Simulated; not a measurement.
# MgMo2N4, PBE: a self-consistent calculation at fixed positions

Program: an electronic-structure code (development build), plane waves with its own PAW datasets. The cell is a crystal's, with a point defect. It was generated, and needn't be a real material.

## Input

Lengths are in Å, energies in eV and positions fractional. Keys for the starting density, mixing and convergence are left out.

```yaml
crystal:
  lattice:
    - [2.895802, 0.013619, -0.008263]
    - [-1.436102, 2.528817, 0.003764]
    - [-0.02995, -0.001538, 10.726883]
  atoms:
    - { symbol: Mg, position: [0.041719, 0.012327, 0.508942] }
    - { symbol: Mo, position: [0.322309, 0.672754, 0.746023] }
    - { symbol: Mo, position: [0.664143, 0.373526, 0.251156] }
    - { symbol: "N", position: [0.365961, 0.71446, 0.139598] }
    - { symbol: "N", position: [0.722108, 0.356586, 0.635408] }
    - { symbol: "N", position: [0.326556, 0.688162, 0.361606] }
    - { symbol: "N", position: [0.698862, 0.345782, 0.842637] }
kpoints:
  mp_grid: { grid: [7, 7, 2], shift: [0.0, 0.5, 0.5] }
magnetization:
  spin_polarized: false
scf:
  occupations: { method: fermi_dirac }
  lower_state_search: "off"
hamiltonian:
  pseudopotentials: { kind: paw }
  xc: pbe
total_charge: 1
basis:
  ecutwfc: 420
```

## Result

- Free energy: -13385.2114 eV per cell, -1912.1731 eV per atom (its zero depends on the PAW datasets)
- Energy extrapolated to zero smearing: -13385.1476 eV per cell
- Valence electrons: 57
- k-points at the start of the run: 49
- Spin: not polarised

Electrons near each atom are the smooth valence density's integral over a sphere (radii in Å: Mg 1.40, Mo 1.40, N 1.02). The spheres may overlap, only waves up to 11 Å⁻¹ are summed, and the values aren't ionic charges.

| Atom | Electrons |
|---|---|
| Mg 1 | 9.43 |
| Mo 2 | 13.61 |
| Mo 3 | 13.26 |
| N 4 | 4.69 |
| N 5 | 5.11 |
| N 6 | 5.02 |
| N 7 | 4.90 |

Long-wave Fourier components of the smooth valence density, as its integral over the cell times exp(-iG·r), in electrons:

| h k l | d, Å | Re | Im |
|---|---|---|---|
| 0 0 1 | 10.727 | -10.5 | 0.79 |
| 0 0 2 | 5.363 | -17.6 | -1.68 |
| 0 0 3 | 3.576 | -7.03 | 0.32 |
| 0 0 4 | 2.682 | 9.33 | -2.36 |
| 0 1 0 | 2.535 | -5.92 | 1.36 |
| 1 0 0 | 2.525 | -4.17 | -1.07 |
| 1 -1 0 | 2.505 | -5.84 | -2.13 |
| 0 1 -1 | 2.468 | -3.70 | 0.20 |
| 0 1 1 | 2.467 | -7.65 | 1.02 |
| 1 0 -1 | 2.460 | -9.47 | -0.46 |
| 1 0 1 | 2.455 | -3.71 | 3.79 |
| 1 -1 -1 | 2.442 | -1.88 | 3.20 |
| 1 -1 1 | 2.436 | -9.39 | -0.55 |
| 0 1 -2 | 2.292 | 13.5 | -0.43 |

This state isn't known to be the ground state.
